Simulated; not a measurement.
# KCd4P3, PBEsol: a self-consistent calculation at fixed positions

Program: an electronic-structure code (development build), plane waves with its own PAW datasets. The cell matches entry 4326069 of the Crystallography Open Database, at 1.012 times its volume per atom.

## Input

Lengths are in Å, energies in eV and positions fractional. Keys for the starting density, mixing and convergence are left out.

```yaml
crystal:
  lattice:
    - [4.370632, 0.0, 0.0]
    - [-2.185316, 3.785083, 0.0]
    - [-2.185316, 1.261694, 11.840352]
  atoms:
    - { symbol: K, position: [0.5, 0.5, 0.5] }
    - { symbol: Cd, position: [0.09027, 0.90973, 0.27081] }
    - { symbol: Cd, position: [0.90973, 0.09027, 0.72919] }
    - { symbol: Cd, position: [0.30177, 0.69823, 0.90531] }
    - { symbol: Cd, position: [0.69823, 0.30177, 0.09469] }
    - { symbol: P, position: [0.22904, 0.77096, 0.68712] }
    - { symbol: P, position: [0.77096, 0.22904, 0.31288] }
    - { symbol: P, position: [0.0, 0.0, 0.0] }
kpoints:
  mp_grid: { grid: [5, 5, 2], shift: [0.5, 0.5, 0.0] }
magnetization:
  spin_polarized: false
scf:
  occupations: { method: fermi_dirac }
  lower_state_search: "off"
hamiltonian:
  pseudopotentials: { kind: paw }
  xc: pbesol
basis:
  ecutwfc: 420
```

## Result

- Free energy: -36473.9078 eV per cell, -4559.2385 eV per atom (its zero depends on the PAW datasets)
- Energy extrapolated to zero smearing: -36473.9057 eV per cell
- Valence electrons: 104
- k-points at the start of the run: 18
- Spin: not polarised

Electrons near each atom are the smooth valence density's integral over a sphere (radii in Å: K 1.40, Cd 1.40, P 1.39). The spheres may overlap, only waves up to 11 Å⁻¹ are summed, and the values aren't ionic charges.

| Atom | Electrons |
|---|---|
| K 1 | 7.85 |
| Cd 2 | 18.80 |
| Cd 3 | 18.80 |
| Cd 4 | 18.72 |
| Cd 5 | 18.72 |
| P 6 | 4.48 |
| P 7 | 4.48 |
| P 8 | 4.37 |

Long-wave Fourier components of the smooth valence density, as its integral over the cell times exp(-iG·r), in electrons:

| h k l | d, Å | Re | Im |
|---|---|---|---|
| 0 0 1 | 11.840 | 19.6 | 0.00 |
| 0 0 2 | 5.920 | -15.4 | 0.00 |
| 0 0 3 | 3.947 | 7.32 | 0.00 |
| 0 1 0 | 3.764 | 13.4 | 0.00 |
| 1 0 0 | 3.764 | 13.4 | 0.00 |
| 1 -1 -1 | 3.764 | 13.4 | 0.00 |
| 0 1 1 | 3.702 | -7.83 | 0.00 |
| 1 0 -1 | 3.702 | -7.83 | 0.00 |
| 1 -1 0 | 3.702 | -7.82 | 0.00 |
| 0 1 -1 | 3.482 | 1.15 | 0.00 |
| 1 0 1 | 3.482 | 1.15 | 0.00 |
| 1 -1 -2 | 3.482 | 1.14 | 0.00 |
| 0 1 2 | 3.341 | -56.6 | 0.00 |
| 1 0 -2 | 3.341 | -56.6 | 0.00 |

This state isn't known to be the ground state.
